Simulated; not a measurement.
# K2RhO3, PBE: a self-consistent calculation at fixed positions

Program: an electronic-structure code (development build), plane waves with its own PAW datasets. The cell is a known structure type with other elements put in, then strained and with its atoms displaced. It was generated, and needn't be a real material.

## Input

Lengths are in Å, energies in eV and positions fractional. Keys for the starting density, mixing and convergence are left out.

```yaml
crystal:
  lattice:
    - [-0.018507, -0.023943, 3.776493]
    - [-0.019944, -3.92826, 0.025464]
    - [6.576509, 2.008694, -1.933146]
  atoms:
    - { symbol: K, position: [0.352279, 0.346834, 0.703283] }
    - { symbol: K, position: [0.637687, 0.645238, 0.291266] }
    - { symbol: Rh, position: [0.986286, 0.997138, 0.99605] }
    - { symbol: O, position: [0.998676, 0.50501, 0.002348] }
    - { symbol: O, position: [0.150729, 0.151013, 0.300828] }
    - { symbol: O, position: [0.84263, 0.856088, 0.696584] }
kpoints:
  mp_grid: { grid: [5, 5, 3], shift: [0.0, 0.5, 0.5] }
magnetization:
  spin_polarized: false
scf:
  occupations: { method: fermi_dirac }
  lower_state_search: "off"
hamiltonian:
  pseudopotentials: { kind: paw }
  xc: pbe
basis:
  ecutwfc: 420
```

## Result

- Free energy: -11179.2166 eV per cell, -1863.2028 eV per atom (its zero depends on the PAW datasets)
- Energy extrapolated to zero smearing: -11179.0898 eV per cell
- Valence electrons: 53
- k-points at the start of the run: 38
- Spin: not polarised

Electrons near each atom are the smooth valence density's integral over a sphere (radii in Å: K 1.40, Rh 1.40, O 0.95). The spheres may overlap, only waves up to 11 Å⁻¹ are summed, and the values aren't ionic charges.

| Atom | Electrons |
|---|---|
| K 1 | 7.92 |
| K 2 | 7.92 |
| Rh 3 | 16.50 |
| O 4 | 5.64 |
| O 5 | 5.51 |
| O 6 | 5.53 |

Long-wave Fourier components of the smooth valence density, as its integral over the cell times exp(-iG·r), in electrons:

| h k l | d, Å | Re | Im |
|---|---|---|---|
| 0 0 1 | 6.557 | 12.9 | 0.18 |
| 0 1 -1 | 3.773 | 5.59 | -0.23 |
| 0 1 0 | 3.752 | 6.21 | 0.07 |
| 1 0 -1 | 3.638 | 15.9 | 0.83 |
| 1 0 0 | 3.619 | 15.1 | 0.95 |
| 0 0 2 | 3.278 | -0.88 | -0.01 |
| 0 1 -2 | 2.936 | 6.76 | -0.08 |
| 0 1 1 | 2.907 | 6.87 | 1.15 |
| 1 0 -2 | 2.871 | 15.2 | 0.47 |
| 1 0 1 | 2.844 | 14.8 | 1.27 |
| 1 1 -1 | 2.740 | 23.1 | 1.08 |
| 1 -1 0 | 2.705 | 22.8 | 0.90 |
| 1 1 -2 | 2.541 | 0.04 | 0.46 |
| 1 1 0 | 2.515 | 0.26 | 0.90 |

This state isn't known to be the ground state.
